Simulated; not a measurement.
# Sb4Se4Ru4, PBE: a self-consistent calculation at fixed positions

Program: an electronic-structure code (development build), plane waves with its own PAW datasets. The cell is a known structure type with other elements put in, at an estimated volume. It was generated, and needn't be a real material.

## Input

Lengths are in Å, energies in eV and positions fractional. Keys for the starting density, mixing and convergence are left out.

```yaml
crystal:
  lattice:
    - [7.711483, 0.0, 0.0]
    - [0.0, 3.65892, 0.0]
    - [0.0, 0.0, 9.231083]
  atoms:
    - { symbol: Sb, position: [0.1183, 0.25, 0.1285] }
    - { symbol: Sb, position: [0.3817, 0.75, 0.6285] }
    - { symbol: Sb, position: [0.6183, 0.25, 0.3715] }
    - { symbol: Sb, position: [0.8817, 0.75, 0.8715] }
    - { symbol: Se, position: [0.8346, 0.25, 0.0482] }
    - { symbol: Se, position: [0.6654, 0.75, 0.5482] }
    - { symbol: Se, position: [0.3346, 0.25, 0.4518] }
    - { symbol: Se, position: [0.1654, 0.75, 0.9518] }
    - { symbol: Ru, position: [0.5156, 0.25, 0.8265] }
    - { symbol: Ru, position: [0.9844, 0.75, 0.3265] }
    - { symbol: Ru, position: [0.0156, 0.25, 0.6735] }
    - { symbol: Ru, position: [0.4844, 0.75, 0.1735] }
kpoints:
  mp_grid: { grid: [3, 5, 2], shift: [0.5, 0.0, 0.5] }
magnetization:
  spin_polarized: false
scf:
  occupations: { method: fermi_dirac, width: 0.044 }
  lower_state_search: "off"
hamiltonian:
  pseudopotentials: { kind: paw }
  xc: pbe
basis:
  ecutwfc: 420
```

## Result

- Free energy: -71309.3477 eV per cell, -5942.4456 eV per atom (its zero depends on the PAW datasets)
- Energy extrapolated to zero smearing: -71309.2830 eV per cell
- Valence electrons: 188
- k-points at the start of the run: 6
- Spin: not polarised

Electrons near each atom are the smooth valence density's integral over a sphere (radii in Å: Sb 1.40, Se 1.40, Ru 1.40). The spheres may overlap, only waves up to 11 Å⁻¹ are summed, and the values aren't ionic charges.

| Atom | Electrons |
|---|---|
| Sb 1 | 13.46 |
| Sb 2 | 13.46 |
| Sb 3 | 13.46 |
| Sb 4 | 13.46 |
| Se 5 | 15.43 |
| Se 6 | 15.43 |
| Se 7 | 15.43 |
| Se 8 | 15.43 |
| Ru 9 | 14.71 |
| Ru 10 | 14.71 |
| Ru 11 | 14.71 |
| Ru 12 | 14.71 |

Long-wave Fourier components of the smooth valence density, as its integral over the cell times exp(-iG·r), in electrons:

| h k l | d, Å | Re | Im |
|---|---|---|---|
| 1 0 1 | 5.918 | 27.9 | 0.00 |
| 1 0 -1 | 5.918 | 27.9 | 0.00 |
| 0 0 2 | 4.615 | 12.2 | 0.00 |
| 1 0 2 | 3.960 | -8.01 | 0.00 |
| 1 0 -2 | 3.960 | 8.01 | 0.00 |
| 2 0 0 | 3.856 | 25.2 | 0.00 |
| 2 0 1 | 3.558 | -8.84 | 0.00 |
| 2 0 -1 | 3.558 | 8.84 | 0.00 |
| 0 1 1 | 3.401 | -4.05 | 0.00 |
| 0 1 -1 | 3.401 | 4.05 | 0.00 |
| 1 1 1 | 3.112 | 21.4 | 0.00 |
| 1 1 -1 | 3.112 | 21.4 | 0.00 |
| 1 -1 1 | 3.112 | -21.4 | 0.00 |
| 1 -1 -1 | 3.112 | -21.4 | 0.00 |

This state isn't known to be the ground state.
